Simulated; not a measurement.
# Hg2In4S8, a composed functional: a self-consistent calculation at fixed positions

Program: an electronic-structure code (development build), plane waves with its own PAW datasets. The cell is strained, with displaced atoms. It was generated, and needn't be a real material.

## Input

Lengths are in Å, energies in eV and positions fractional. Keys for the starting density, mixing and convergence are left out.

```yaml
crystal:
  lattice:
    - [0.224991, 5.775461, 5.511727]
    - [5.573673, 0.223496, 5.513222]
    - [5.48961, 5.692893, 0.307559]
  atoms:
    - { symbol: Hg, position: [0.992369, 0.000687, 0.017178] }
    - { symbol: Hg, position: [0.241362, 0.26767, 0.24188] }
    - { symbol: In, position: [0.610612, 0.626044, 0.629322] }
    - { symbol: In, position: [0.118461, 0.622697, 0.640221] }
    - { symbol: In, position: [0.615676, 0.609757, 0.145807] }
    - { symbol: In, position: [0.611721, 0.135167, 0.644007] }
    - { symbol: S, position: [0.371472, 0.398034, 0.389826] }
    - { symbol: S, position: [0.422138, 0.864734, 0.852682] }
    - { symbol: S, position: [0.376467, 0.372002, 0.851527] }
    - { symbol: S, position: [0.854683, 0.43466, 0.843113] }
    - { symbol: S, position: [0.846591, 0.385375, 0.382913] }
    - { symbol: S, position: [0.85318, 0.873319, 0.865063] }
    - { symbol: S, position: [0.390577, 0.830164, 0.38478] }
    - { symbol: S, position: [0.872495, 0.868404, 0.409107] }
kpoints:
  mp_grid: { grid: [3, 3, 3], shift: [0.0, 0.0, 0.0] }
magnetization:
  spin_polarized: false
scf:
  occupations: { method: fermi_dirac }
  lower_state_search: "off"
hamiltonian:
  pseudopotentials: { kind: paw }
  xc: { exchange: r2scan, correlation: pbesol }
basis:
  ecutwfc: 500
```

## Result

- Free energy: -57444.7813 eV per cell, -4103.1987 eV per atom (its zero depends on the PAW datasets)
- Energy extrapolated to zero smearing: -57444.7804 eV per cell
- Valence electrons: 140
- k-points at the start of the run: 14
- Spin: not polarised

Electrons near each atom are the smooth valence density's integral over a sphere (radii in Å: Hg 1.40, In 1.40, S 1.32). The spheres may overlap, only waves up to 11 Å⁻¹ are summed, and the values aren't ionic charges.

| Atom | Electrons |
|---|---|
| Hg 1 | 18.49 |
| Hg 2 | 18.54 |
| In 3 | 11.32 |
| In 4 | 11.43 |
| In 5 | 11.42 |
| In 6 | 11.43 |
| S 7 | 5.41 |
| S 8 | 5.41 |
| S 9 | 5.52 |
| S 10 | 5.42 |
| S 11 | 5.43 |
| S 12 | 5.37 |
| S 13 | 5.41 |
| S 14 | 5.41 |

Long-wave Fourier components of the smooth valence density, as the integral over the cell of the density times exp(-iG·r), in electrons:

| h k l | d, Å | Re | Im |
|---|---|---|---|
| 1 1 1 | 6.601 | -3.08 | -1.70 |
| 0 1 0 | 6.258 | -4.39 | 0.33 |
| 1 0 0 | 6.243 | -1.35 | 0.40 |
| 0 0 1 | 6.118 | 0.21 | 0.30 |
| 1 0 1 | 5.615 | -0.09 | -2.97 |
| 0 1 1 | 5.411 | 1.57 | -0.94 |
| 1 1 0 | 5.346 | 0.48 | 2.13 |
| 2 1 1 | 3.982 | 30.6 | 0.12 |
| 1 1 2 | 3.942 | 30.0 | -2.99 |
| 1 2 1 | 3.915 | 30.5 | -0.21 |
| 1 -1 0 | 3.852 | 30.3 | 3.06 |
| 0 1 -1 | 3.770 | 29.9 | -2.59 |
| 1 0 -1 | 3.700 | 29.2 | 2.97 |
| 2 1 2 | 3.454 | 26.1 | -24.9 |

This state isn't known to be the ground state.
